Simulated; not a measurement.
# K2Sn2As2, r2SCAN: a self-consistent calculation at fixed positions

Program: an electronic-structure code (development build), plane waves with its own PAW datasets. The cell is a known structure type with other elements put in, then strained and with its atoms displaced. It was generated, and needn't be a real material.

## Input

Lengths are in Å, energies in eV and positions fractional. Keys for the starting density, mixing and convergence are left out.

```yaml
crystal:
  lattice:
    - [2.11312, 3.8204, 0.031094]
    - [-2.059319, 3.789337, -0.010743]
    - [0.126388, 0.035494, 13.356177]
  atoms:
    - { symbol: K, position: [0.359525, 0.342499, 0.69069] }
    - { symbol: K, position: [0.669989, 0.676582, 0.198621] }
    - { symbol: Sn, position: [0.968404, 0.039184, 0.996047] }
    - { symbol: Sn, position: [0.049074, 0.960161, 0.49409] }
    - { symbol: As, position: [0.332295, 0.33382, 0.396612] }
    - { symbol: As, position: [0.652226, 0.652185, 0.89605] }
kpoints:
  mp_grid: { grid: [5, 5, 2], shift: [0.0, 0.0, 0.0] }
magnetization:
  spin_polarized: false
scf:
  occupations: { method: fermi_dirac }
  lower_state_search: "off"
hamiltonian:
  pseudopotentials: { kind: paw }
  xc: r2scan
basis:
  ecutwfc: 500
```

## Result

- Free energy: -24893.7486 eV per cell, -4148.9581 eV per atom (its zero depends on the PAW datasets)
- Energy extrapolated to zero smearing: -24893.7461 eV per cell
- Valence electrons: 76
- k-points at the start of the run: 26
- Spin: not polarised

Electrons near each atom are the smooth valence density's integral over a sphere (radii in Å: K 1.40, Sn 1.40, As 1.40). The spheres may overlap, only waves up to 11 Å⁻¹ are summed, and the values aren't ionic charges.

| Atom | Electrons |
|---|---|
| K 1 | 7.82 |
| K 2 | 7.81 |
| Sn 3 | 12.16 |
| Sn 4 | 12.17 |
| As 5 | 14.00 |
| As 6 | 13.98 |

Long-wave Fourier components of the smooth valence density, as the integral over the cell of the density times exp(-iG·r), in electrons:

| h k l | d, Å | Re | Im |
|---|---|---|---|
| 0 0 1 | 13.354 | -0.42 | -0.27 |
| 0 0 2 | 6.677 | 20.1 | 18.2 |
| 0 0 3 | 4.451 | 0.40 | 0.42 |
| 1 1 0 | 3.804 | 4.58 | -1.08 |
| 1 0 0 | 3.680 | -0.32 | -0.95 |
| 1 1 1 | 3.664 | 3.78 | -17.2 |
| 1 1 -1 | 3.654 | -1.57 | -22.4 |
| 0 1 0 | 3.636 | 0.36 | -0.17 |
| 1 0 1 | 3.566 | -2.63 | 21.5 |
| 1 0 -1 | 3.530 | 2.60 | 24.2 |
| 0 1 -1 | 3.521 | 1.63 | 14.9 |
| 0 1 1 | 3.495 | -2.22 | 12.6 |
| 0 0 4 | 3.338 | 0.90 | 23.5 |
| 1 1 2 | 3.313 | 20.6 | -6.14 |

This state isn't known to be the ground state.
